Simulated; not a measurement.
# Pb3Tb, PBE: a self-consistent calculation at fixed positions

Program: an electronic-structure code (development build), plane waves with its own PAW datasets. The cell is strained, with displaced atoms. It was generated, and needn't be a real material.

## Input

Lengths are in Å, energies in eV and positions fractional. Keys for the starting density, mixing and convergence are left out.

```yaml
crystal:
  lattice:
    - [4.683618, 0.006283, -0.031389]
    - [0.006283, 4.639273, -0.016531]
    - [-0.031389, -0.016531, 4.691988]
  atoms:
    - { symbol: Pb, position: [0.022991, 0.514267, 0.512489] }
    - { symbol: Pb, position: [0.487944, 0.01611, 0.501196] }
    - { symbol: Pb, position: [0.482691, 0.47531, 0.989713] }
    - { symbol: Tb, position: [0.000441, 0.998374, 0.97441] }
kpoints:
  mp_grid: { grid: [4, 4, 4], shift: [0.5, 0.0, 0.5] }
magnetization:
  spin_polarized: false
scf:
  occupations: { method: fermi_dirac }
  lower_state_search: "off"
hamiltonian:
  pseudopotentials: { kind: paw }
  xc: pbe
basis:
  ecutwfc: 420
```

## Result

- Free energy: -45658.9499 eV per cell, -11414.7375 eV per atom (its zero depends on the PAW datasets)
- Energy extrapolated to zero smearing: -45658.5451 eV per cell
- Valence electrons: 61
- k-points at the start of the run: 32
- Spin: not polarised

Electrons near each atom are the smooth valence density's integral over a sphere (radii in Å: Pb 1.40, Tb 1.40). The spheres may overlap, only waves up to 11 Å⁻¹ are summed, and the values aren't ionic charges.

| Atom | Electrons |
|---|---|
| Pb 1 | 12.16 |
| Pb 2 | 12.15 |
| Pb 3 | 12.16 |
| Tb 4 | 16.96 |

Long-wave Fourier components of the smooth valence density, as its integral over the cell times exp(-iG·r), in electrons:

| h k l | d, Å | Re | Im |
|---|---|---|---|
| 0 0 1 | 4.692 | 4.36 | 4.01 |
| 1 0 0 | 4.683 | 4.53 | -3.49 |
| 0 1 0 | 4.639 | 4.66 | -1.58 |
| 1 0 -1 | 3.337 | 4.05 | -1.21 |
| 0 1 -1 | 3.311 | 4.13 | -1.96 |
| 1 1 0 | 3.300 | 4.14 | 4.33 |
| 1 0 1 | 3.293 | 4.34 | 2.92 |
| 1 -1 0 | 3.292 | 4.32 | -1.55 |
| 0 1 1 | 3.287 | 4.13 | -0.14 |
| 1 1 -1 | 2.718 | 30.5 | -1.50 |
| 1 -1 -1 | 2.700 | 30.3 | -1.22 |
| 1 -1 1 | 2.689 | 30.2 | 1.93 |
| 1 1 1 | 2.681 | 29.5 | 1.66 |
| 0 0 2 | 2.346 | 25.2 | 2.74 |

This state isn't known to be the ground state.
